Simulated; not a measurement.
# La2Se6Yb2, PBE: a self-consistent calculation at fixed positions

Program: an electronic-structure code (development build), plane waves with its own PAW datasets. The cell is strained, with displaced atoms. It was generated, and needn't be a real material.

## Input

Lengths are in Å, energies in eV and positions fractional. Keys for the starting density, mixing and convergence are left out.

```yaml
crystal:
  lattice:
    - [3.990041, -0.018396, 0.012162]
    - [2.024673, -6.404623, -0.000234]
    - [-0.029741, -0.009581, -9.653724]
  atoms:
    - { symbol: La, position: [0.728696, 0.503064, 0.742442] }
    - { symbol: La, position: [0.266898, 0.500558, 0.234526] }
    - { symbol: Se, position: [0.071196, 0.854711, 0.750907] }
    - { symbol: Se, position: [0.895342, 0.175873, 0.248039] }
    - { symbol: Yb, position: [0.995981, 0.995228, 0.989318] }
    - { symbol: Yb, position: [0.015735, 0.997673, 0.503036] }
    - { symbol: Se, position: [0.362905, 0.292132, 0.941624] }
    - { symbol: Se, position: [0.666775, 0.706486, 0.427949] }
    - { symbol: Se, position: [0.658394, 0.706226, 0.066321] }
    - { symbol: Se, position: [0.366213, 0.288825, 0.576583] }
kpoints:
  mp_grid: { grid: [5, 3, 2], shift: [0.0, 0.0, 0.0] }
magnetization:
  spin_polarized: false
scf:
  occupations: { method: fermi_dirac }
  lower_state_search: "off"
hamiltonian:
  pseudopotentials: { kind: paw }
  xc: pbe
basis:
  ecutwfc: 420
```

## Result

- Free energy: -72921.5087 eV per cell, -7292.1509 eV per atom (its zero depends on the PAW datasets)
- Energy extrapolated to zero smearing: -72921.3097 eV per cell
- Valence electrons: 166
- k-points at the start of the run: 16
- Spin: not polarised

Electrons near each atom are the smooth valence density's integral over a sphere (radii in Å: La 1.40, Se 1.40, Yb 1.40). The spheres may overlap, only waves up to 11 Å⁻¹ are summed, and the values aren't ionic charges.

| Atom | Electrons |
|---|---|
| La 1 | 8.21 |
| La 2 | 8.27 |
| Se 3 | 15.30 |
| Se 4 | 15.20 |
| Yb 5 | 22.19 |
| Yb 6 | 22.13 |
| Se 7 | 15.12 |
| Se 8 | 15.10 |
| Se 9 | 15.16 |
| Se 10 | 15.15 |

Long-wave Fourier components of the smooth valence density, as its integral over the cell times exp(-iG·r), in electrons:

| h k l | d, Å | Re | Im |
|---|---|---|---|
| 0 0 1 | 9.654 | 1.67 | 1.66 |
| 0 1 0 | 6.395 | 26.5 | -0.50 |
| 0 1 1 | 5.336 | -2.11 | 4.21 |
| 0 1 -1 | 5.327 | 0.52 | -4.54 |
| 0 0 2 | 4.827 | 34.3 | -1.72 |
| 0 1 2 | 3.856 | 23.4 | 5.17 |
| 0 1 -2 | 3.849 | 29.2 | -1.91 |
| 1 1 0 | 3.819 | 29.6 | 2.05 |
| 1 0 0 | 3.799 | 27.1 | 3.37 |
| 1 1 -1 | 3.558 | 16.4 | 0.30 |
| 1 1 1 | 3.545 | -16.0 | 5.98 |
| 1 0 -1 | 3.543 | -19.2 | -0.67 |
| 1 0 1 | 3.527 | 18.0 | 2.31 |
| 0 0 3 | 3.218 | 3.32 | 3.80 |

This state isn't known to be the ground state.
